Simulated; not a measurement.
# Mn2Er2Li2, r2SCAN: a self-consistent calculation at fixed positions

Program: an electronic-structure code (development build), plane waves with its own PAW datasets. The cell is a known structure type with other elements put in, at an estimated volume. It was generated, and needn't be a real material.

## Input

Lengths are in Å, energies in eV and positions fractional. Keys for the starting density, mixing and convergence are left out.

```yaml
crystal:
  lattice:
    - [4.41202083, 0.0, 0.0]
    - [0.0, 4.41202083, 0.0]
    - [0.0, 0.0, 6.35915966]
  atoms:
    - { symbol: Mn, position: [0.0, 0.0, 0.0], spin: 4.5 }
    - { symbol: Mn, position: [0.5, 0.5, 0.0], spin: -4.5 }
    - { symbol: Er, position: [0.0, 0.5, 0.7638], spin: 3.0 }
    - { symbol: Er, position: [0.5, 0.0, 0.2362], spin: -3.0 }
    - { symbol: Li, position: [0.0, 0.0, 0.5], spin: 0.0 }
    - { symbol: Li, position: [0.5, 0.5, 0.5], spin: 0.0 }
kpoints:
  mp_grid: { grid: [4, 4, 3], shift: [0.5, 0.5, 0.5] }
magnetization:
  spin_polarized: true
scf:
  occupations: { method: fermi_dirac, width: 0.0354 }
hamiltonian:
  pseudopotentials: { kind: paw }
  xc: r2scan
basis:
  ecutwfc: 500
```

## Result

- Free energy: -32411.9911 eV per cell, -5401.9985 eV per atom (its zero depends on the PAW datasets)
- Energy extrapolated to zero smearing: -32411.9790 eV per cell
- Valence electrons: 80
- k-points at the start of the run: 24 (the crystal's symmetry wasn't imposed)
- Spin: collinear
- Total spin moment of the cell: about -0.1 μB

Electrons near each atom are the smooth valence density's integral over a sphere (radii in Å: Mn 1.40, Er 1.40, Li 1.40). The spheres may overlap, only waves up to 11 Å⁻¹ are summed, and the values aren't ionic charges. The spin moments are the program's own, from other spheres that don't overlap.

| Atom | Electrons | Spin moment, μB |
|---|---|---|
| Mn 1 | 14.31 | 3.53 |
| Mn 2 | 14.31 | -3.53 |
| Er 3 | 20.08 | 2.92 |
| Er 4 | 20.08 | -2.93 |
| Li 5 | 2.82 | -0.13 |
| Li 6 | 2.82 | 0.12 |

Long-wave Fourier components of the smooth valence density, as its integral over the cell times exp(-iG·r), in electrons:

| h k l | d, Å | Re | Im |
|---|---|---|---|
| 0 0 1 | 6.359 | 25.6 | 0.00 |
| 0 1 1 | 3.625 | 0.00 | -31.8 |
| 0 1 -1 | 3.625 | 0.00 | 31.8 |
| 1 0 1 | 3.625 | 0.00 | 31.8 |
| 1 0 -1 | 3.625 | 0.00 | -31.8 |
| 0 0 2 | 3.180 | -4.28 | 0.00 |
| 1 1 0 | 3.120 | -4.68 | 0.00 |
| 1 -1 0 | 3.120 | -4.68 | 0.00 |
| 1 1 1 | 2.801 | 13.8 | -0.01 |
| 1 1 -1 | 2.801 | 13.8 | 0.01 |
| 1 -1 1 | 2.801 | 13.8 | 0.00 |
| 1 -1 -1 | 2.801 | 13.8 | 0.00 |
| 0 1 2 | 2.579 | 0.00 | -4.51 |
| 0 1 -2 | 2.579 | 0.00 | 4.51 |

This state isn't known to be the ground state. An open f shell has many self-consistent states, and a run often ends in a higher one.
